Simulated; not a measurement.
# LaSe, a composed functional: a self-consistent calculation at fixed positions

Program: an electronic-structure code (development build), plane waves with its own PAW datasets. The cell is strained, with displaced atoms. It was generated, and needn't be a real material.

## Input

Lengths are in Å, energies in eV and positions fractional. Keys for the starting density, mixing and convergence are left out.

```yaml
crystal:
  lattice:
    - [-0.011352, 2.951202, 2.956603]
    - [2.976783, -0.034912, 2.980163]
    - [2.96797, 2.965949, -0.0261]
  atoms:
    - { symbol: La, position: [0.98355, 0.097132, 0.990722] }
    - { symbol: Se, position: [0.437088, 0.557439, 0.563889] }
kpoints:
  mp_grid: { grid: [3, 3, 3], shift: [0, 0, 0] }
magnetization:
  spin_polarized: false
scf:
  occupations: { method: fermi_dirac }
hamiltonian:
  pseudopotentials: { kind: paw }
  xc: { preset: r2scan0, exx: 0.279 }
basis:
  ecutwfc: 500
```

## Result

The hybrid ran on the mesh above. Its free energy and density were then corrected to a 5×5×5 mesh, by adding the change that an r2SCAN run showed between the two meshes.

- Free energy: -11746.0869 eV per cell, -5873.0434 eV per atom (its zero depends on the PAW datasets)
- Valence electrons: 27
- k-points at the start of the run: 14
- Spin: not polarised

Electrons near each atom are the smooth valence density's integral over a sphere (radii in Å: La 1.40, Se 1.40). The spheres may overlap, only waves up to 11 Å⁻¹ are summed, and the values aren't ionic charges.

| Atom | Electrons |
|---|---|
| La 1 | 8.25 |
| Se 2 | 15.37 |

Long-wave Fourier components of the smooth valence density, as its integral over the cell times exp(-iG·r), in electrons:

| h k l | d, Å | Re | Im |
|---|---|---|---|
| 0 1 0 | 3.465 | -7.13 | 1.36 |
| 0 0 1 | 3.451 | -6.02 | 4.96 |
| 1 0 0 | 3.429 | -6.11 | -4.09 |
| 1 1 1 | 3.411 | -6.69 | 2.16 |
| 1 1 0 | 2.981 | 14.3 | -1.52 |
| 0 1 1 | 2.978 | 11.2 | -9.58 |
| 1 0 1 | 2.976 | 14.7 | 0.56 |
| 0 1 -1 | 2.124 | 9.59 | -0.71 |
| 1 -1 0 | 2.112 | 7.23 | 6.73 |
| 1 0 -1 | 2.108 | 7.38 | 5.94 |
| 1 2 1 | 2.106 | 6.92 | -6.87 |
| 1 1 2 | 2.098 | 7.40 | -6.31 |
| 2 1 1 | 2.089 | 9.62 | -0.30 |
| 1 -1 1 | 1.806 | -5.88 | -1.79 |

This state isn't known to be the ground state.
